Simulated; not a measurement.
# Eu2PtCl6, BLYP: a self-consistent calculation at fixed positions

Program: an electronic-structure code (development build), plane waves with its own PAW datasets. The cell is a known structure type with other elements put in, at an estimated volume. It was generated, and needn't be a real material.

## Input

Lengths are in Å, energies in eV and positions fractional. Keys for the starting density, mixing and convergence are left out.

```yaml
crystal:
  lattice:
    - [0.0, 4.75393114, 4.75393114]
    - [4.75393114, 0.0, 4.75393114]
    - [4.75393114, 4.75393114, 0.0]
  atoms:
    - { symbol: Eu, position: [0.25, 0.25, 0.25] }
    - { symbol: Eu, position: [0.75, 0.75, 0.75] }
    - { symbol: Pt, position: [0.0, 0.0, 0.0] }
    - { symbol: Cl, position: [0.76098, 0.23902, 0.23902] }
    - { symbol: Cl, position: [0.23902, 0.76098, 0.23902] }
    - { symbol: Cl, position: [0.23902, 0.76098, 0.76098] }
    - { symbol: Cl, position: [0.76098, 0.23902, 0.76098] }
    - { symbol: Cl, position: [0.23902, 0.23902, 0.76098] }
    - { symbol: Cl, position: [0.76098, 0.76098, 0.23902] }
kpoints:
  mp_grid: { grid: [4, 4, 4], shift: [0.0, 0.0, 0.0] }
magnetization:
  spin_polarized: false
scf:
  occupations: { method: fermi_dirac }
  lower_state_search: "off"
hamiltonian:
  pseudopotentials: { kind: paw }
  xc: blyp
basis:
  ecutwfc: 420
```

## Result

- Free energy: -36628.1954 eV per cell, -4069.7995 eV per atom (its zero depends on the PAW datasets)
- Energy extrapolated to zero smearing: -36627.7015 eV per cell
- Valence electrons: 94
- k-points at the start of the run: 8
- Spin: not polarised

Electrons near each atom are the smooth valence density's integral over a sphere (radii in Å: Eu 1.40, Pt 1.40, Cl 1.28). The spheres may overlap, only waves up to 11 Å⁻¹ are summed, and the values aren't ionic charges.

| Atom | Electrons |
|---|---|
| Eu 1 | 14.67 |
| Eu 2 | 14.67 |
| Pt 3 | 17.63 |
| Cl 4 | 6.35 |
| Cl 5 | 6.35 |
| Cl 6 | 6.35 |
| Cl 7 | 6.35 |
| Cl 8 | 6.35 |
| Cl 9 | 6.35 |

Long-wave Fourier components of the smooth valence density, as its integral over the cell times exp(-iG·r), in electrons:

| h k l | d, Å | Re | Im |
|---|---|---|---|
| 1 1 1 | 5.489 | 17.5 | 0.00 |
| 0 0 1 | 5.489 | 17.5 | 0.00 |
| 0 1 0 | 5.489 | 17.5 | 0.00 |
| 1 0 0 | 5.489 | 17.5 | 0.00 |
| 0 1 1 | 4.754 | -0.50 | 0.00 |
| 1 0 1 | 4.754 | -0.50 | 0.00 |
| 1 1 0 | 4.754 | -0.50 | 0.00 |
| 1 1 2 | 3.361 | 25.2 | 0.00 |
| 1 2 1 | 3.361 | 25.2 | 0.00 |
| 1 -1 0 | 3.361 | 25.2 | 0.00 |
| 2 1 1 | 3.361 | 25.2 | 0.00 |
| 0 1 -1 | 3.361 | 25.2 | 0.00 |
| 1 0 -1 | 3.361 | 25.2 | 0.00 |
| 0 1 2 | 2.867 | 9.96 | 0.00 |

A later search on this cell and these settings reached a state 13 meV per atom lower, so the state above isn't the ground state.
